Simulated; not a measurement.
# Al4O8, a composed functional: a self-consistent calculation at fixed positions

Program: an electronic-structure code (development build), plane waves with its own PAW datasets. The cell is strained, with displaced atoms. It was generated, and needn't be a real material.

## Input

Lengths are in Å, energies in eV and positions fractional. Keys for the starting density, mixing and convergence are left out.

```yaml
crystal:
  lattice:
    - [4.273182, 0.060902, 0.004674]
    - [0.130072, 9.384374, -0.065304]
    - [0.003003, -0.019646, 2.747947]
  atoms:
    - { symbol: Al, position: [0.966689, 0.147853, 0.237944] }
    - { symbol: Al, position: [0.076341, 0.859365, 0.729887] }
    - { symbol: Al, position: [0.432128, 0.356232, 0.7474] }
    - { symbol: Al, position: [0.573651, 0.652854, 0.244651] }
    - { symbol: O, position: [0.320413, 0.79367, 0.200927] }
    - { symbol: O, position: [0.693461, 0.202565, 0.690028] }
    - { symbol: O, position: [0.777691, 0.701862, 0.747029] }
    - { symbol: O, position: [0.194022, 0.311501, 0.196723] }
    - { symbol: O, position: [0.796587, 0.945607, 0.229596] }
    - { symbol: O, position: [0.215239, 0.056542, 0.709891] }
    - { symbol: O, position: [0.313708, 0.562548, 0.709186] }
    - { symbol: O, position: [0.680628, 0.435463, 0.249958] }
kpoints:
  mp_grid: { grid: [4, 2, 7], shift: [0.0, 0.5, 0.5] }
magnetization:
  spin_polarized: false
scf:
  occupations: { method: gaussian, width: 0.0114 }
  lower_state_search: "off"
hamiltonian:
  pseudopotentials: { kind: paw }
  xc: { exchange: r2scan, correlation: pbesol }
total_charge: 2
basis:
  ecutwfc: 500
```

## Result

- Free energy: -6743.9104 eV per cell, -561.9925 eV per atom (its zero depends on the PAW datasets)
- Energy extrapolated to zero smearing: -6743.9098 eV per cell
- Valence electrons: 58
- k-points at the start of the run: 28
- Spin: not polarised

Electrons near each atom are the smooth valence density's integral over a sphere (radii in Å: Al 1.40, O 0.95). The spheres may overlap, only waves up to 11 Å⁻¹ are summed, and the values aren't ionic charges.

| Atom | Electrons |
|---|---|
| Al 1 | 3.79 |
| Al 2 | 3.60 |
| Al 3 | 4.54 |
| Al 4 | 4.98 |
| O 5 | 5.81 |
| O 6 | 5.70 |
| O 7 | 5.80 |
| O 8 | 5.80 |
| O 9 | 5.47 |
| O 10 | 5.55 |
| O 11 | 5.47 |
| O 12 | 5.49 |

Long-wave Fourier components of the smooth valence density, as its integral over the cell times exp(-iG·r), in electrons:

| h k l | d, Å | Re | Im |
|---|---|---|---|
| 0 1 0 | 9.381 | -0.33 | 0.08 |
| 0 2 0 | 4.690 | -3.15 | 0.54 |
| 1 0 0 | 4.272 | -2.90 | -0.05 |
| 1 1 0 | 3.930 | 6.01 | -0.82 |
| 1 -1 0 | 3.847 | 6.28 | 1.44 |
| 1 2 0 | 3.204 | 0.10 | -0.28 |
| 0 3 0 | 3.127 | 2.26 | -1.48 |
| 1 -2 0 | 3.115 | 1.01 | -1.26 |
| 0 0 1 | 2.748 | -0.52 | -0.12 |
| 0 1 -1 | 2.647 | 0.34 | 1.15 |
| 0 1 1 | 2.627 | -0.58 | 1.68 |
| 1 3 0 | 2.558 | 4.60 | 0.54 |
| 1 -3 0 | 2.490 | 6.11 | -1.16 |
| 0 2 -1 | 2.386 | -19.3 | 4.22 |

This state isn't known to be the ground state.
